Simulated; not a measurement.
# CoFe, PBE +U: a self-consistent calculation at fixed positions

Program: an electronic-structure code (development build), plane waves with its own PAW datasets. The cell is a known structure type with other elements put in, then strained and with its atoms displaced. It was generated, and needn't be a real material.

## Input

Lengths are in Å, energies in eV and positions fractional. Keys for the starting density, mixing and convergence are left out.

```yaml
crystal:
  lattice:
    - [2.921563, 0.000462, -0.000787]
    - [0.000462, 2.940694, 0.006864]
    - [-0.000787, 0.006864, 2.938367]
  atoms:
    - { symbol: Co, position: [0.501822, 0.481786, 0.546624], spin: 3, spin_axis: [0.44707, 0.00216, 0.8945] }
    - { symbol: Fe, position: [0.98427, 0.974475, 0.013877], spin: 4, spin_axis: [0.44736, -0.00202, -0.89435] }
kpoints:
  mp_grid: { grid: [6, 6, 6], shift: [0.0, 0.5, 0.5] }
magnetization:
  noncollinear: true
  spin_orbit: false
scf:
  occupations: { method: fermi_dirac }
hamiltonian:
  pseudopotentials: { kind: paw }
  xc: pbe
  hubbard:
    projectors: all-electron-ortho-atomic
    sites:
      - { species: Co, l: d, u_eff: 3.84 }
      - { species: Fe, l: d, u_eff: 2.65 }
basis:
  ecutwfc: 420
```

## Result

- Free energy: -9602.9829 eV per cell, -4801.4914 eV per atom (its zero depends on the PAW datasets)
- Energy extrapolated to zero smearing: -9602.9659 eV per cell
- Valence electrons: 33
- k-points at the start of the run: 216
- Spin: spinor wavefunctions
- Total spin moment of the cell: about (4.8, 0.0, -0.8) μB

Electrons near each atom are the smooth valence density's integral over a sphere (radii in Å: Co 1.39, Fe 1.40). The spheres may overlap, only waves up to 11 Å⁻¹ are summed, and the values aren't ionic charges. The spin moments are the program's own, under a smooth weight round each atom that overlaps its neighbours', so an atom can show some of a neighbour's spin and they needn't add up to the total.

| Atom | Electrons | Spin moment (x, y, z), μB |
|---|---|---|
| Co 1 | 16.80 | 1.81, 0.00, -0.32 |
| Fe 2 | 15.73 | 2.92, 0.00, -0.52 |

Eigenvalues of the Hubbard occupation matrices (spin and orbital together):

- Co 1 3d: 0.20 0.20 0.84 0.84 0.84 0.97 0.97 0.97 0.99 0.99
- Fe 2 3d: 0.26 0.26 0.39 0.40 0.42 0.98 0.98 0.98 0.99 0.99

Long-wave Fourier components of the smooth valence density, as its integral over the cell times exp(-iG·r), in electrons:

| h k l | d, Å | Re | Im |
|---|---|---|---|
| 0 1 0 | 2.941 | -1.28 | 0.38 |
| 0 0 1 | 2.938 | -0.73 | 2.63 |
| 1 0 0 | 2.922 | -1.27 | 1.26 |
| 0 1 1 | 2.083 | 18.4 | -1.12 |
| 0 1 -1 | 2.074 | 17.4 | 6.02 |
| 1 1 0 | 2.073 | 18.1 | 3.22 |
| 1 0 -1 | 2.072 | 17.9 | 4.33 |
| 1 -1 0 | 2.072 | 18.4 | -1.77 |
| 1 0 1 | 2.071 | 18.0 | -2.85 |
| 1 -1 -1 | 1.696 | -1.07 | -1.18 |
| 1 1 1 | 1.696 | -1.14 | 2.75 |
| 1 1 -1 | 1.692 | -0.97 | -0.78 |
| 1 -1 1 | 1.690 | -0.56 | 2.29 |
| 0 2 0 | 1.470 | 12.1 | 3.37 |

This state isn't known to be the ground state.
